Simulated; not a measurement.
# TiSe2Li, HSE06: a self-consistent calculation at fixed positions

Program: an electronic-structure code (development build), plane waves with its own PAW datasets. The cell is a known structure type with other elements put in, then strained and with its atoms displaced. It was generated, and needn't be a real material.

## Input

Lengths are in Å, energies in eV and positions fractional. Keys for the starting density, mixing and convergence are left out.

```yaml
crystal:
  lattice:
    - [3.418517, -0.067852, 0.096137]
    - [-1.76802, 3.266993, -0.113378]
    - [0.160767, -0.12611, 6.052508]
  atoms:
    - { symbol: Ti, position: [0.919595, 0.971285, 0.009134], spin: 1.0 }
    - { symbol: Se, position: [0.294691, 0.623322, 0.252365] }
    - { symbol: Se, position: [0.628157, 0.274451, 0.745806] }
    - { symbol: Li, position: [0.046063, 0.023463, 0.51059] }
kpoints:
  mp_grid: { grid: [6, 6, 3], shift: [0, 0, 0] }
magnetization:
  spin_polarized: true
scf:
  occupations: { method: cold, width: 0.1697 }
hamiltonian:
  pseudopotentials: { kind: paw }
  xc: hse06
basis:
  ecutwfc: 420
```

## Result

- Free energy: -13649.7351 eV per cell, -3412.4338 eV per atom (its zero depends on the PAW datasets)
- Energy extrapolated to zero smearing: -13649.7351 eV per cell
- Valence electrons: 47
- k-points at the start of the run: 56
- Spin: collinear
- Total spin moment of the cell: about 1.0 μB

Electrons near each atom are the smooth valence density's integral over a sphere (radii in Å: Ti 1.40, Se 1.40, Li 1.40). The spheres may overlap, only waves up to 11 Å⁻¹ are summed, and the values aren't ionic charges. The spin moments are the program's own, from other spheres that don't overlap.

| Atom | Electrons | Spin moment, μB |
|---|---|---|
| Ti 1 | 10.99 | 0.76 |
| Se 2 | 15.34 | -0.01 |
| Se 3 | 15.30 | -0.01 |
| Li 4 | 3.16 | 0.00 |

Long-wave Fourier components of the smooth valence density, as the integral over the cell of the density times exp(-iG·r), in electrons:

| h k l | d, Å | Re | Im |
|---|---|---|---|
| 0 0 1 | 6.042 | 7.15 | -0.40 |
| 0 1 0 | 3.229 | -0.45 | -2.23 |
| 1 -1 0 | 3.064 | -3.12 | 3.07 |
| 0 0 2 | 3.021 | -13.0 | -1.35 |
| 1 0 0 | 2.973 | -2.45 | 0.37 |
| 0 1 -1 | 2.896 | -12.9 | -4.03 |
| 1 -1 1 | 2.809 | 22.6 | 0.91 |
| 0 1 1 | 2.803 | 22.8 | 7.28 |
| 1 0 1 | 2.698 | -12.5 | -0.74 |
| 1 -1 -1 | 2.662 | -12.3 | 4.02 |
| 1 0 -1 | 2.638 | 20.8 | 7.98 |
| 0 1 -2 | 2.251 | 14.9 | 4.16 |
| 1 -1 2 | 2.227 | 15.6 | 0.06 |
| 0 1 2 | 2.164 | 13.4 | 2.20 |

This state isn't known to be the ground state.
